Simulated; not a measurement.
# Zn10Ce2, PBE: a self-consistent calculation at fixed positions

Program: an electronic-structure code (development build), plane waves with its own PAW datasets. The cell matches entry 2310305 of the Crystallography Open Database, at 0.972 times its volume per atom.

## Input

Lengths are in Å, energies in eV and positions fractional. Keys for the starting density, mixing and convergence are left out.

```yaml
crystal:
  lattice:
    - [5.3650643, 0.0, 0.0]
    - [-2.68253215, 4.64627861, 0.0]
    - [0.0, 0.0, 8.44871581]
  atoms:
    - { symbol: Zn, position: [0.5, 0.0, 0.25] }
    - { symbol: Zn, position: [0.5, 0.0, 0.75] }
    - { symbol: Zn, position: [0.5, 0.5, 0.25] }
    - { symbol: Zn, position: [0.5, 0.5, 0.75] }
    - { symbol: Zn, position: [0.0, 0.5, 0.25] }
    - { symbol: Zn, position: [0.0, 0.5, 0.75] }
    - { symbol: Ce, position: [0.0, 0.0, 0.0] }
    - { symbol: Ce, position: [0.0, 0.0, 0.5] }
    - { symbol: Zn, position: [0.3333, 0.6667, 0.0] }
    - { symbol: Zn, position: [0.3333, 0.6667, 0.5] }
    - { symbol: Zn, position: [0.6666, 0.3333, 0.0] }
    - { symbol: Zn, position: [0.6666, 0.3333, 0.5] }
kpoints:
  mp_grid: { grid: [4, 4, 2], shift: [0.0, 0.0, 0.5] }
magnetization:
  spin_polarized: true
scf:
  occupations: { method: fermi_dirac }
hamiltonian:
  pseudopotentials: { kind: paw }
  xc: pbe
basis:
  ecutwfc: 420
```

## Result

- Free energy: -46344.7733 eV per cell, -3862.0644 eV per atom (its zero depends on the PAW datasets)
- Energy extrapolated to zero smearing: -46344.5315 eV per cell
- Valence electrons: 144
- k-points at the start of the run: 7
- Spin: collinear
- Total spin moment of the cell: about 1.6 μB

Electrons near each atom are the smooth valence density's integral over a sphere (radii in Å: Zn 1.40, Ce 1.40). The spheres may overlap, only waves up to 11 Å⁻¹ are summed, and the values aren't ionic charges. The spin moments are the program's own, from other spheres that don't overlap.

| Atom | Electrons | Spin moment, μB |
|---|---|---|
| Zn 1 | 11.43 | 0.00 |
| Zn 2 | 11.43 | 0.00 |
| Zn 3 | 11.43 | 0.00 |
| Zn 4 | 11.43 | 0.00 |
| Zn 5 | 11.43 | 0.00 |
| Zn 6 | 11.43 | 0.00 |
| Ce 7 | 9.24 | 0.71 |
| Ce 8 | 9.24 | 0.71 |
| Zn 9 | 11.45 | 0.00 |
| Zn 10 | 11.45 | 0.00 |
| Zn 11 | 11.45 | 0.00 |
| Zn 12 | 11.45 | 0.00 |

Long-wave Fourier components of the smooth valence density, as its integral over the cell times exp(-iG·r), in electrons:

| h k l | d, Å | Re | Im |
|---|---|---|---|
| 1 0 0 | 4.646 | -25.1 | -0.01 |
| 1 -1 0 | 4.646 | -25.1 | -0.01 |
| 0 1 0 | 4.646 | -25.1 | 0.00 |
| 0 0 2 | 4.224 | -5.60 | 0.00 |
| 1 0 2 | 3.126 | 9.65 | -0.01 |
| 1 0 -2 | 3.126 | 9.65 | -0.01 |
| 1 -1 2 | 3.126 | 9.65 | -0.01 |
| 1 -1 -2 | 3.126 | 9.65 | -0.01 |
| 0 1 2 | 3.126 | 9.67 | 0.00 |
| 0 1 -2 | 3.126 | 9.67 | 0.00 |
| 2 -1 0 | 2.683 | 23.0 | 0.02 |
| 1 1 0 | 2.683 | 23.0 | 0.01 |
| 1 -2 0 | 2.683 | 23.0 | 0.01 |
| 2 0 0 | 2.323 | 33.7 | -0.01 |

This state isn't known to be the ground state. An open f shell has many self-consistent states, and a run often ends in a higher one.
